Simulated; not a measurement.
# Ba2Ti2O6, r2SCAN +U: a self-consistent calculation at fixed positions

Program: an electronic-structure code (development build), plane waves with its own PAW datasets. The cell matches entry 5910149 of the Crystallography Open Database, at 1.014 times its volume per atom.

## Input

Lengths are in Å, energies in eV and positions fractional. Keys for the starting density, mixing and convergence are left out.

```yaml
crystal:
  lattice:
    - [3.9883473, 0.0, 0.0]
    - [0.0, 7.9766946, 0.0]
    - [0.0, 0.0, 3.9883473]
  atoms:
    - { symbol: Ba, position: [0.0, 0.0, 0.0] }
    - { symbol: Ba, position: [0.0, 0.5, 0.0] }
    - { symbol: Ti, position: [0.5, 0.25, 0.5] }
    - { symbol: Ti, position: [0.5, 0.75, 0.5] }
    - { symbol: O, position: [0.5, 0.25, 0.0] }
    - { symbol: O, position: [0.5, 0.75, 0.0] }
    - { symbol: O, position: [0.0, 0.25, 0.5] }
    - { symbol: O, position: [0.0, 0.75, 0.5] }
    - { symbol: O, position: [0.5, 0.0, 0.5] }
    - { symbol: O, position: [0.5, 0.5, 0.5] }
kpoints:
  mp_grid: { grid: [5, 3, 5], shift: [0.5, 0.5, 0.5] }
magnetization:
  spin_polarized: false
scf:
  occupations: { method: fermi_dirac }
hamiltonian:
  pseudopotentials: { kind: paw }
  xc: r2scan
  hubbard:
    projectors: all-electron-ortho-atomic
    sites: [{ species: Ti, l: d, u_eff: 4.62 }]
basis:
  ecutwfc: 500
```

## Result

- Free energy: -20359.8411 eV per cell, -2035.9841 eV per atom (its zero depends on the PAW datasets)
- Energy extrapolated to zero smearing: -20359.8411 eV per cell
- Valence electrons: 80
- k-points at the start of the run: 12
- Spin: not polarised

Electrons near each atom are the smooth valence density's integral over a sphere (radii in Å: Ba 1.40, Ti 1.40, O 0.95). The spheres may overlap, only waves up to 11 Å⁻¹ are summed, and the values aren't ionic charges.

| Atom | Electrons |
|---|---|
| Ba 1 | 7.45 |
| Ba 2 | 7.45 |
| Ti 3 | 11.57 |
| Ti 4 | 11.57 |
| O 5 | 5.78 |
| O 6 | 5.78 |
| O 7 | 5.78 |
| O 8 | 5.78 |
| O 9 | 5.78 |
| O 10 | 5.78 |

Eigenvalues of the Hubbard occupation matrices (for one spin):

- Ti 3 3d: 0.16 0.16 0.16 0.29 0.29
- Ti 4 3d: 0.16 0.16 0.16 0.29 0.29

Long-wave Fourier components of the smooth valence density, as its integral over the cell times exp(-iG·r), in electrons:

| h k l | d, Å | Re | Im |
|---|---|---|---|
| 0 0 1 | 3.988 | -16.9 | 0.00 |
| 0 2 0 | 3.988 | -16.9 | 0.00 |
| 1 0 0 | 3.988 | -16.9 | 0.00 |
| 0 2 1 | 2.820 | 10.7 | 0.00 |
| 0 2 -1 | 2.820 | 10.7 | 0.00 |
| 1 0 1 | 2.820 | 10.7 | 0.00 |
| 1 0 -1 | 2.820 | 10.7 | 0.00 |
| 1 2 0 | 2.820 | 10.7 | 0.00 |
| 1 -2 0 | 2.820 | 10.7 | 0.00 |
| 1 2 1 | 2.303 | 14.4 | 0.00 |
| 1 2 -1 | 2.303 | 14.4 | 0.00 |
| 1 -2 1 | 2.303 | 14.4 | 0.00 |
| 1 -2 -1 | 2.303 | 14.4 | 0.00 |
| 0 0 2 | 1.994 | 29.6 | 0.00 |

This state isn't known to be the ground state.
